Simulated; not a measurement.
# Pb2F6Cs2, r2SCAN: a self-consistent calculation at fixed positions

Program: an electronic-structure code (development build), plane waves with its own PAW datasets. The cell is disordered. It was generated, and needn't be a real material.

## Input

Lengths are in Å, energies in eV and positions fractional. Keys for the starting density, mixing and convergence are left out.

```yaml
crystal:
  lattice:
    - [5.666083, 0.345904, -0.715827]
    - [0.986203, 6.079182, -0.264417]
    - [-0.0492, 0.920454, 6.800784]
  atoms:
    - { symbol: Pb, position: [0.715362, 0.960208, 0.411706] }
    - { symbol: Pb, position: [0.865217, 0.653752, 0.806419] }
    - { symbol: F, position: [0.047325, 0.933635, 0.059516] }
    - { symbol: F, position: [0.221401, 0.634744, 0.625392] }
    - { symbol: F, position: [0.749442, 0.463377, 0.532033] }
    - { symbol: F, position: [0.528173, 0.459523, 0.702784] }
    - { symbol: F, position: [0.834678, 0.769253, 0.130232] }
    - { symbol: F, position: [0.982538, 0.524039, 0.309129] }
    - { symbol: Cs, position: [0.218716, 0.117144, 0.69031] }
    - { symbol: Cs, position: [0.445703, 0.503605, 0.128567] }
kpoints:
  mp_grid: { grid: [3, 3, 3], shift: [0.5, 0.0, 0.0] }
magnetization:
  spin_polarized: false
scf:
  occupations: { method: fermi_dirac }
  lower_state_search: "off"
hamiltonian:
  pseudopotentials: { kind: paw }
  xc: r2scan
basis:
  ecutwfc: 500
```

## Result

- Free energy: -40066.3881 eV per cell, -4006.6388 eV per atom (its zero depends on the PAW datasets)
- Energy extrapolated to zero smearing: -40066.2626 eV per cell
- Valence electrons: 88
- k-points at the start of the run: 14
- Spin: not polarised

Electrons near each atom are the smooth valence density's integral over a sphere (radii in Å: Pb 1.40, F 0.96, Cs 1.40). The spheres may overlap, only waves up to 11 Å⁻¹ are summed, and the values aren't ionic charges.

| Atom | Electrons |
|---|---|
| Pb 1 | 11.77 |
| Pb 2 | 11.85 |
| F 3 | 6.66 |
| F 4 | 6.63 |
| F 5 | 6.65 |
| F 6 | 6.65 |
| F 7 | 6.67 |
| F 8 | 6.61 |
| Cs 9 | 6.68 |
| Cs 10 | 6.69 |

Long-wave Fourier components of the smooth valence density, as the integral over the cell of the density times exp(-iG·r), in electrons:

| h k l | d, Å | Re | Im |
|---|---|---|---|
| 0 0 1 | 6.762 | -8.56 | 5.23 |
| 0 1 0 | 5.965 | -14.4 | 20.2 |
| 1 0 0 | 5.516 | 11.5 | 16.7 |
| 0 1 1 | 4.766 | 5.29 | -2.79 |
| 1 1 0 | 4.635 | -5.59 | 11.7 |
| 1 0 -1 | 4.620 | -0.67 | -1.88 |
| 0 1 -1 | 4.229 | 2.70 | 16.7 |
| 1 0 1 | 3.996 | 14.1 | -9.42 |
| 1 1 -1 | 3.878 | -5.27 | -3.14 |
| 1 1 1 | 3.770 | 11.0 | 5.42 |
| 1 -1 0 | 3.642 | 12.6 | -13.9 |
| 1 -1 -1 | 3.462 | 2.98 | -11.9 |
| 0 0 2 | 3.381 | -5.36 | -10.8 |
| 0 1 2 | 3.106 | 14.7 | 4.39 |

This state isn't known to be the ground state.
